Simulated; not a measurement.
# H2Cr, a composed functional: a self-consistent calculation at fixed positions

Program: an electronic-structure code (development build), plane waves with its own PAW datasets. The cell is strained, with displaced atoms. It was generated, and needn't be a real material.

## Input

Lengths are in Å, energies in eV and positions fractional. Keys for the starting density, mixing and convergence are left out.

```yaml
crystal:
  lattice:
    - [0.021442, 1.893513, 1.975107]
    - [2.00649, 0.043587, 1.952962]
    - [2.02022, 1.885097, 0.029858]
  atoms:
    - { symbol: H, position: [0.219443, 0.32629, 0.285675] }
    - { symbol: H, position: [0.761614, 0.764093, 0.746805] }
    - { symbol: Cr, position: [0.861828, 0.070108, 0.949355], spin: 3.0 }
kpoints:
  mp_grid: { grid: [8, 8, 8], shift: [0, 0, 0] }
magnetization:
  spin_polarized: true
scf:
  occupations: { method: cold, width: 0.1029 }
hamiltonian:
  pseudopotentials: { kind: paw }
  xc:
    exchange: hjs_pbesol
    correlation: pbesol
    exx: { coeff: 0.227, omega: 0.281 }
basis:
  ecutwfc: 420
```

## Result

- Free energy: -3385.2918 eV per cell, -1128.4306 eV per atom (its zero depends on the PAW datasets)
- Energy extrapolated to zero smearing: -3385.2921 eV per cell
- Valence electrons: 16
- k-points at the start of the run: 260
- Spin: collinear
- Total spin moment of the cell: about 2.0 μB

Electrons near each atom are the smooth valence density's integral over a sphere (radii in Å: H 0.66, Cr 1.40). The spheres may overlap, only waves up to 11 Å⁻¹ are summed, and the values aren't ionic charges. The spin moments are the program's own, from other spheres that don't overlap.

| Atom | Electrons | Spin moment, μB |
|---|---|---|
| H 1 | 0.90 | -0.01 |
| H 2 | 0.91 | -0.01 |
| Cr 3 | 14.79 | 1.28 |

Long-wave Fourier components of the smooth valence density, as the integral over the cell of the density times exp(-iG·r), in electrons:

| h k l | d, Å | Re | Im |
|---|---|---|---|
| 1 1 1 | 2.274 | 5.71 | 5.08 |
| 1 0 0 | 2.241 | 4.94 | 5.70 |
| 0 0 1 | 2.227 | 6.89 | 2.33 |
| 0 1 0 | 2.205 | 6.42 | -3.06 |
| 0 1 1 | 2.002 | 5.76 | -0.47 |
| 1 1 0 | 1.948 | 4.98 | 2.87 |
| 1 0 1 | 1.867 | 1.44 | 5.73 |
| 1 2 1 | 1.399 | 4.15 | 0.90 |
| 1 0 -1 | 1.394 | 3.83 | 2.13 |
| 1 1 2 | 1.378 | 2.31 | 3.15 |
| 2 1 1 | 1.367 | 0.32 | 3.65 |
| 1 -1 0 | 1.353 | 1.39 | 3.75 |
| 0 1 -1 | 1.330 | 3.06 | -2.56 |
| 1 2 2 | 1.207 | 2.21 | 1.75 |

This state isn't known to be the ground state.
